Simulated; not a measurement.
# Pd4Ca2, PBE: a self-consistent calculation at fixed positions

Program: an electronic-structure code (development build), plane waves with its own PAW datasets. The cell is strained, with displaced atoms. It was generated, and needn't be a real material.

## Input

Lengths are in Å, energies in eV and positions fractional. Keys for the starting density, mixing and convergence are left out.

```yaml
crystal:
  lattice:
    - [-1.948787, 6.27297, 4.853063]
    - [4.164561, 0.07384, 0.019526]
    - [2.096468, 2.209862, -4.942795]
  atoms:
    - { symbol: Pd, position: [0.376953, 0.290306, 0.847084] }
    - { symbol: Pd, position: [0.913433, 0.234268, 0.397833] }
    - { symbol: Pd, position: [0.162752, 0.740703, 0.631537] }
    - { symbol: Pd, position: [0.633088, 0.743067, 0.160797] }
    - { symbol: Ca, position: [0.031731, 0.11547, 0.97399] }
    - { symbol: Ca, position: [0.480907, 0.989729, 0.464491] }
kpoints:
  mp_grid: { grid: [3, 5, 4], shift: [0.5, 0.5, 0.0] }
magnetization:
  spin_polarized: false
scf:
  occupations: { method: fermi_dirac }
  lower_state_search: "off"
hamiltonian:
  pseudopotentials: { kind: paw }
  xc: pbe
basis:
  ecutwfc: 420
```

## Result

- Free energy: -31525.5809 eV per cell, -5254.2635 eV per atom (its zero depends on the PAW datasets)
- Energy extrapolated to zero smearing: -31525.5261 eV per cell
- Valence electrons: 92
- k-points at the start of the run: 31
- Spin: not polarised

Electrons near each atom are the smooth valence density's integral over a sphere (radii in Å: Pd 1.40, Ca 1.40). The spheres may overlap, only waves up to 11 Å⁻¹ are summed, and the values aren't ionic charges.

| Atom | Electrons |
|---|---|
| Pd 1 | 17.12 |
| Pd 2 | 17.02 |
| Pd 3 | 17.16 |
| Pd 4 | 17.00 |
| Ca 5 | 8.36 |
| Ca 6 | 8.37 |

Long-wave Fourier components of the smooth valence density, as its integral over the cell times exp(-iG·r), in electrons:

| h k l | d, Å | Re | Im |
|---|---|---|---|
| 1 0 0 | 7.728 | -0.29 | -7.73 |
| 0 0 1 | 5.249 | -5.77 | 1.21 |
| 1 0 -1 | 4.929 | -45.6 | 1.15 |
| 1 0 1 | 3.925 | 17.7 | 2.18 |
| 2 0 0 | 3.864 | 11.7 | -1.01 |
| 0 1 0 | 3.848 | 8.06 | -3.51 |
| 1 -1 -1 | 3.821 | 12.5 | 0.96 |
| 0 1 1 | 3.722 | 0.67 | -7.69 |
| 1 -1 0 | 3.634 | 3.33 | 10.3 |
| 2 0 -1 | 3.546 | 3.93 | 2.40 |
| 1 1 0 | 3.282 | 0.36 | -6.75 |
| 2 -1 -1 | 3.190 | -1.21 | -7.95 |
| 1 1 1 | 3.024 | -36.4 | 7.95 |
| 2 -1 0 | 2.919 | -31.0 | 13.9 |

This state isn't known to be the ground state.
